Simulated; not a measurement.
# Ba2Br2Se2, a composed functional: a self-consistent calculation at fixed positions

Program: an electronic-structure code (development build), plane waves with its own PAW datasets. The cell is a known structure type with other elements put in, then strained and with its atoms displaced. It was generated, and needn't be a real material.

## Input

Lengths are in Å, energies in eV and positions fractional. Keys for the starting density, mixing and convergence are left out.

```yaml
crystal:
  lattice:
    - [4.754328, 0.042611, 0.003454]
    - [0.042611, 4.775211, -0.018118]
    - [0.005702, -0.029905, 7.904805]
  atoms:
    - { symbol: Ba, position: [0.268624, 0.252809, 0.18313] }
    - { symbol: Ba, position: [0.752136, 0.762927, 0.805361] }
    - { symbol: Br, position: [0.246519, 0.258766, 0.658544] }
    - { symbol: Br, position: [0.74959, 0.765258, 0.340956] }
    - { symbol: Se, position: [0.758013, 0.238056, 0.009045] }
    - { symbol: Se, position: [0.25331, 0.738444, 0.006894] }
kpoints:
  mp_grid: { grid: [4, 4, 3], shift: [0.5, 0.0, 0.5] }
magnetization:
  spin_polarized: false
scf:
  occupations: { method: fermi_dirac }
  lower_state_search: "off"
hamiltonian:
  pseudopotentials: { kind: paw }
  xc:
    exchange: { pbe: { weight: 1.0, kappa: 0.595, mu: 0.1541 } }
    correlation: lyp
basis:
  ecutwfc: 420
```

## Result

- Free energy: -28111.8388 eV per cell, -4685.3065 eV per atom (its zero depends on the PAW datasets)
- Energy extrapolated to zero smearing: -28111.7500 eV per cell
- Valence electrons: 66
- k-points at the start of the run: 24
- Spin: not polarised

Electrons near each atom are the smooth valence density's integral over a sphere (radii in Å: Ba 1.40, Br 1.40, Se 1.40). The spheres may overlap, only waves up to 11 Å⁻¹ are summed, and the values aren't ionic charges.

| Atom | Electrons |
|---|---|
| Ba 1 | 7.59 |
| Ba 2 | 7.49 |
| Br 3 | 6.03 |
| Br 4 | 6.02 |
| Se 5 | 15.16 |
| Se 6 | 15.15 |

Long-wave Fourier components of the smooth valence density, as its integral over the cell times exp(-iG·r), in electrons:

| h k l | d, Å | Re | Im |
|---|---|---|---|
| 0 0 1 | 7.905 | 29.5 | -1.31 |
| 0 1 0 | 4.774 | 0.64 | -0.06 |
| 1 0 0 | 4.754 | -0.15 | -0.01 |
| 0 1 -1 | 4.101 | 2.70 | -0.27 |
| 1 0 1 | 4.077 | -2.16 | 0.34 |
| 0 1 1 | 4.073 | -2.58 | -0.42 |
| 1 0 -1 | 4.071 | 2.34 | -1.07 |
| 0 0 2 | 3.952 | 14.3 | -3.08 |
| 1 1 0 | 3.399 | 8.09 | 2.31 |
| 1 -1 0 | 3.339 | -8.17 | 3.02 |
| 1 1 -1 | 3.128 | 22.7 | 2.22 |
| 1 1 1 | 3.118 | 23.2 | -0.26 |
| 1 -1 1 | 3.083 | -23.0 | 3.29 |
| 1 -1 -1 | 3.069 | -22.2 | 0.87 |

This state isn't known to be the ground state.
